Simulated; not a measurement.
# HgSnCu2S4, r2SCAN: a self-consistent calculation at fixed positions

Program: an electronic-structure code (development build), plane waves with its own PAW datasets. The cell is strained, with displaced atoms. It was generated, and needn't be a real material.

## Input

Lengths are in Å, energies in eV and positions fractional. Keys for the starting density, mixing and convergence are left out.

```yaml
crystal:
  lattice:
    - [-0.102685, 5.334973, 0.126356]
    - [5.287716, -0.102685, 0.080787]
    - [2.513897, 2.493181, -5.227792]
  atoms:
    - { symbol: Hg, position: [0.005306, 0.96712, 0.006874] }
    - { symbol: Sn, position: [0.50189, 0.51094, 0.006312] }
    - { symbol: Cu, position: [0.264521, 0.777383, 0.495533] }
    - { symbol: Cu, position: [0.750113, 0.235143, 0.504415] }
    - { symbol: S, position: [0.563613, 0.559787, 0.319132] }
    - { symbol: S, position: [0.408777, 0.908093, 0.699058] }
    - { symbol: S, position: [0.11254, 0.162749, 0.284552] }
    - { symbol: S, position: [0.855849, 0.40977, 0.71452] }
kpoints:
  mp_grid: { grid: [4, 4, 4], shift: [0.5, 0.0, 0.5] }
magnetization:
  spin_polarized: false
scf:
  occupations: { method: fermi_dirac }
  lower_state_search: "off"
hamiltonian:
  pseudopotentials: { kind: paw }
  xc: r2scan
basis:
  ecutwfc: 500
```

## Result

- Free energy: -36753.3720 eV per cell, -4594.1715 eV per atom (its zero depends on the PAW datasets)
- Energy extrapolated to zero smearing: -36753.3712 eV per cell
- Valence electrons: 96
- k-points at the start of the run: 32
- Spin: not polarised

Electrons near each atom are the smooth valence density's integral over a sphere (radii in Å: Hg 1.40, Sn 1.40, Cu 1.40, S 1.32). The spheres may overlap, only waves up to 11 Å⁻¹ are summed, and the values aren't ionic charges.

| Atom | Electrons |
|---|---|
| Hg 1 | 18.62 |
| Sn 2 | 12.64 |
| Cu 3 | 19.08 |
| Cu 4 | 19.59 |
| S 5 | 5.67 |
| S 6 | 5.84 |
| S 7 | 5.68 |
| S 8 | 5.59 |

Long-wave Fourier components of the smooth valence density, as its integral over the cell times exp(-iG·r), in electrons:

| h k l | d, Å | Re | Im |
|---|---|---|---|
| 0 0 1 | 5.325 | -11.7 | -0.98 |
| 1 0 0 | 4.858 | 2.31 | -0.41 |
| 0 1 0 | 4.793 | 7.82 | 1.83 |
| 1 0 1 | 4.676 | 5.23 | -1.25 |
| 0 1 1 | 4.675 | 0.54 | 5.10 |
| 1 -1 0 | 3.828 | -7.90 | -2.89 |
| 1 1 1 | 3.679 | -7.07 | 3.54 |
| 1 -1 -1 | 3.125 | 48.6 | 8.66 |
| 1 1 0 | 3.107 | 50.1 | -11.0 |
| 1 -1 1 | 3.091 | 51.4 | -13.9 |
| 1 0 -1 | 3.021 | 8.98 | -0.01 |
| 0 1 -1 | 2.990 | 1.17 | 2.58 |
| 1 1 2 | 2.952 | 49.0 | 6.93 |
| 0 1 2 | 2.905 | 7.60 | 2.46 |

This state isn't known to be the ground state.
